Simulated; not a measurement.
# Cs2CdCl4, r2SCAN: a self-consistent calculation at fixed positions

Program: an electronic-structure code (development build), plane waves with its own PAW datasets. The cell is disordered. It was generated, and needn't be a real material.

## Input

Lengths are in Å, energies in eV and positions fractional. Keys for the starting density, mixing and convergence are left out.

```yaml
crystal:
  lattice:
    - [5.809668, -1.660977, -1.143685]
    - [-0.110279, 7.245894, -0.330376]
    - [1.217829, -0.284344, 5.677761]
  atoms:
    - { symbol: Cs, position: [0.623702, 0.000958, 0.530692] }
    - { symbol: Cs, position: [0.217127, 0.428995, 0.348366] }
    - { symbol: Cd, position: [0.15648, 0.115245, 0.82399] }
    - { symbol: Cl, position: [0.969356, 0.856396, 0.141162] }
    - { symbol: Cl, position: [0.352226, 0.84203, 0.021615] }
    - { symbol: Cl, position: [0.752482, 0.508777, 0.132768] }
    - { symbol: Cl, position: [0.502858, 0.575308, 0.846187] }
kpoints:
  mp_grid: { grid: [3, 3, 3], shift: [0.0, 0.0, 0.0] }
magnetization:
  spin_polarized: false
scf:
  occupations: { method: tetrahedron }
  lower_state_search: "off"
hamiltonian:
  pseudopotentials: { kind: paw }
  xc: r2scan
basis:
  ecutwfc: 500
```

## Result

- Free energy: -23978.3540 eV per cell, -3425.4791 eV per atom (its zero depends on the PAW datasets)
- Valence electrons: 66
- k-points at the start of the run: 14
- Spin: not polarised

Electrons near each atom are the smooth valence density's integral over a sphere (radii in Å: Cs 1.40, Cd 1.40, Cl 1.28). The spheres may overlap, only waves up to 11 Å⁻¹ are summed, and the values aren't ionic charges.

| Atom | Electrons |
|---|---|
| Cs 1 | 6.69 |
| Cs 2 | 6.69 |
| Cd 3 | 18.65 |
| Cl 4 | 6.17 |
| Cl 5 | 6.16 |
| Cl 6 | 6.20 |
| Cl 7 | 6.16 |

Long-wave Fourier components of the smooth valence density, as its integral over the cell times exp(-iG·r), in electrons:

| h k l | d, Å | Re | Im |
|---|---|---|---|
| 0 1 0 | 6.944 | 9.79 | -2.01 |
| 1 0 0 | 5.911 | 3.04 | -14.1 |
| 0 0 1 | 5.787 | 14.8 | 6.94 |
| 1 -1 0 | 5.271 | 17.9 | -0.93 |
| 0 1 -1 | 4.661 | -8.25 | -8.28 |
| 0 1 1 | 4.257 | 11.6 | 17.3 |
| 1 0 1 | 4.141 | 15.4 | -7.40 |
| 1 0 -1 | 4.129 | -7.11 | -5.39 |
| 1 -1 1 | 4.045 | 8.40 | 2.07 |
| 1 1 0 | 3.993 | -0.59 | -15.9 |
| 1 -1 -1 | 3.763 | 9.96 | -23.6 |
| 0 2 0 | 3.472 | 12.3 | -7.57 |
| 1 -2 0 | 3.433 | 2.89 | 6.63 |
| 1 1 -1 | 3.368 | -8.18 | -16.8 |

This state isn't known to be the ground state.
